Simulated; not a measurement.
# AgO2DyLaBAl2Ru2, PBE: a self-consistent calculation at fixed positions

Program: an electronic-structure code (development build), plane waves with its own PAW datasets. The cell is a stack of two films. It was generated, and needn't be a real material.

## Input

Lengths are in Å, energies in eV and positions fractional. Keys for the starting density, mixing and convergence are left out.

```yaml
crystal:
  lattice:
    - [3.574966, -0.03635, 0.031697]
    - [-0.704014, -5.723565, 0.030164]
    - [0.06901, -0.051099, 7.926807]
  atoms:
    - { symbol: Ag, position: [0.612062, 0.09752, 0.248765] }
    - { symbol: O, position: [0.528853, 0.855045, 0.048017] }
    - { symbol: O, position: [0.371677, 0.47725, 0.187134] }
    - { symbol: Dy, position: [0.959896, 0.656918, 0.120486] }
    - { symbol: La, position: [0.376606, 0.424861, 0.481076] }
    - { symbol: B, position: [0.401256, 0.9383, 0.50749] }
    - { symbol: Al, position: [0.844977, 0.197666, 0.792257] }
    - { symbol: Al, position: [0.853793, 0.678359, 0.778984] }
    - { symbol: Ru, position: [0.418656, 0.927751, 0.809037] }
    - { symbol: Ru, position: [0.888799, 0.939304, 0.483695] }
kpoints:
  mp_grid: { grid: [5, 3, 3], shift: [0.5, 0.0, 0.0] }
magnetization:
  spin_polarized: false
scf:
  occupations: { method: fermi_dirac }
  lower_state_search: "off"
hamiltonian:
  pseudopotentials: { kind: paw }
  xc: pbe
basis:
  ecutwfc: 420
```

## Result

- Free energy: -38563.4053 eV per cell, -3856.3405 eV per atom (its zero depends on the PAW datasets)
- Energy extrapolated to zero smearing: -38563.0348 eV per cell
- Valence electrons: 103
- k-points at the start of the run: 23
- Spin: not polarised

Electrons near each atom are the smooth valence density's integral over a sphere (radii in Å: Ag 1.40, O 0.95, Dy 1.40, La 1.40, B 1.15, Al 1.40, Ru 1.40). The spheres may overlap, only waves up to 11 Å⁻¹ are summed, and the values aren't ionic charges.

| Atom | Electrons |
|---|---|
| Ag 1 | 18.36 |
| O 2 | 5.73 |
| O 3 | 5.73 |
| Dy 4 | 18.40 |
| La 5 | 8.35 |
| B 6 | 3.79 |
| Al 7 | 2.63 |
| Al 8 | 2.58 |
| Ru 9 | 15.75 |
| Ru 10 | 15.98 |

Long-wave Fourier components of the smooth valence density, as its integral over the cell times exp(-iG·r), in electrons:

| h k l | d, Å | Re | Im |
|---|---|---|---|
| 0 0 1 | 7.925 | 0.98 | -21.5 |
| 0 1 0 | 5.730 | 22.3 | 16.7 |
| 0 1 1 | 4.672 | -13.4 | 20.2 |
| 0 1 -1 | 4.616 | -4.37 | 5.55 |
| 0 0 2 | 3.963 | -5.03 | -8.96 |
| 1 0 0 | 3.552 | -10.5 | 8.48 |
| 0 1 2 | 3.279 | 3.84 | 27.1 |
| 1 0 1 | 3.265 | 9.17 | -4.83 |
| 0 1 -2 | 3.240 | -15.1 | -5.40 |
| 1 0 -1 | 3.219 | -14.7 | 0.24 |
| 1 -1 0 | 3.183 | -13.6 | -0.73 |
| 1 -1 1 | 2.964 | -20.7 | -5.73 |
| 1 -1 -1 | 2.944 | -16.1 | -9.93 |
| 1 1 0 | 2.878 | -13.3 | 23.9 |

This state isn't known to be the ground state.
